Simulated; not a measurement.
# Tl4Zr2S6, PBE: a self-consistent calculation at fixed positions

Program: an electronic-structure code (development build), plane waves with its own PAW datasets. The cell is a slab in vacuum. It was generated, and needn't be a real material.

## Input

Lengths are in Å, energies in eV and positions fractional. Keys for the starting density, mixing and convergence are left out.

```yaml
crystal:
  lattice:
    - [7.65457, 0.0, 0.0]
    - [1.127341, 10.880553, 0.0]
    - [0.0, 0.0, 14.701044]
  atoms:
    - { symbol: Tl, position: [0.933167, 0.588577, 0.132577] }
    - { symbol: Tl, position: [0.075332, 0.237174, 0.17649] }
    - { symbol: Tl, position: [0.275007, 0.885846, 0.216296] }
    - { symbol: Tl, position: [0.757018, 0.950607, 0.102299] }
    - { symbol: Zr, position: [0.577631, 0.295219, 0.066274] }
    - { symbol: Zr, position: [0.41458, 0.649143, 0.013867] }
    - { symbol: S, position: [0.879486, 0.182134, 0.023936] }
    - { symbol: S, position: [0.161283, 0.771391, 0.054039] }
    - { symbol: S, position: [0.552971, 0.700194, 0.17027] }
    - { symbol: S, position: [0.483645, 0.140483, 0.150776] }
    - { symbol: S, position: [0.313957, 0.468649, 0.096574] }
    - { symbol: S, position: [0.704398, 0.37909, 0.217238] }
kpoints:
  mp_grid: { grid: [3, 2, 1], shift: [0.5, 0.0, 0.0] }
magnetization:
  spin_polarized: false
scf:
  occupations: { method: fermi_dirac, width: 0.0293 }
  lower_state_search: "off"
hamiltonian:
  pseudopotentials: { kind: paw }
  xc: pbe
basis:
  ecutwfc: 420
```

## Result

- Free energy: -59561.0705 eV per cell, -4963.4225 eV per atom (its zero depends on the PAW datasets)
- Energy extrapolated to zero smearing: -59561.0705 eV per cell
- Valence electrons: 112
- k-points at the start of the run: 4
- Spin: not polarised

Electrons near each atom are the smooth valence density's integral over a sphere (radii in Å: Tl 1.40, Zr 1.40, S 1.32). The spheres may overlap, only waves up to 11 Å⁻¹ are summed, and the values aren't ionic charges.

| Atom | Electrons |
|---|---|
| Tl 1 | 11.13 |
| Tl 2 | 11.15 |
| Tl 3 | 11.15 |
| Tl 4 | 11.15 |
| Zr 5 | 10.05 |
| Zr 6 | 10.06 |
| S 7 | 5.22 |
| S 8 | 5.32 |
| S 9 | 5.15 |
| S 10 | 5.35 |
| S 11 | 5.25 |
| S 12 | 5.11 |

Long-wave Fourier components of the smooth valence density, as the integral over the cell of the density times exp(-iG·r), in electrons:

| h k l | d, Å | Re | Im |
|---|---|---|---|
| 0 0 1 | 14.701 | 72.2 | -68.0 |
| 0 1 0 | 10.881 | -2.94 | 0.32 |
| 0 1 1 | 8.746 | -7.07 | -0.67 |
| 0 1 -1 | 8.746 | -3.61 | 2.80 |
| 1 0 0 | 7.614 | -5.68 | -0.20 |
| 0 0 2 | 7.351 | 3.49 | -67.5 |
| 1 0 1 | 6.761 | -7.35 | 2.86 |
| 1 0 -1 | 6.761 | -4.58 | 4.04 |
| 1 1 0 | 6.564 | 15.2 | -3.07 |
| 0 1 2 | 6.091 | -9.71 | 4.61 |
| 0 1 -2 | 6.091 | -5.22 | 1.19 |
| 1 1 1 | 5.994 | 4.37 | 8.80 |
| 1 1 -1 | 5.994 | 22.3 | 8.82 |
| 1 -1 0 | 5.957 | -10.8 | 4.64 |

This state isn't known to be the ground state.
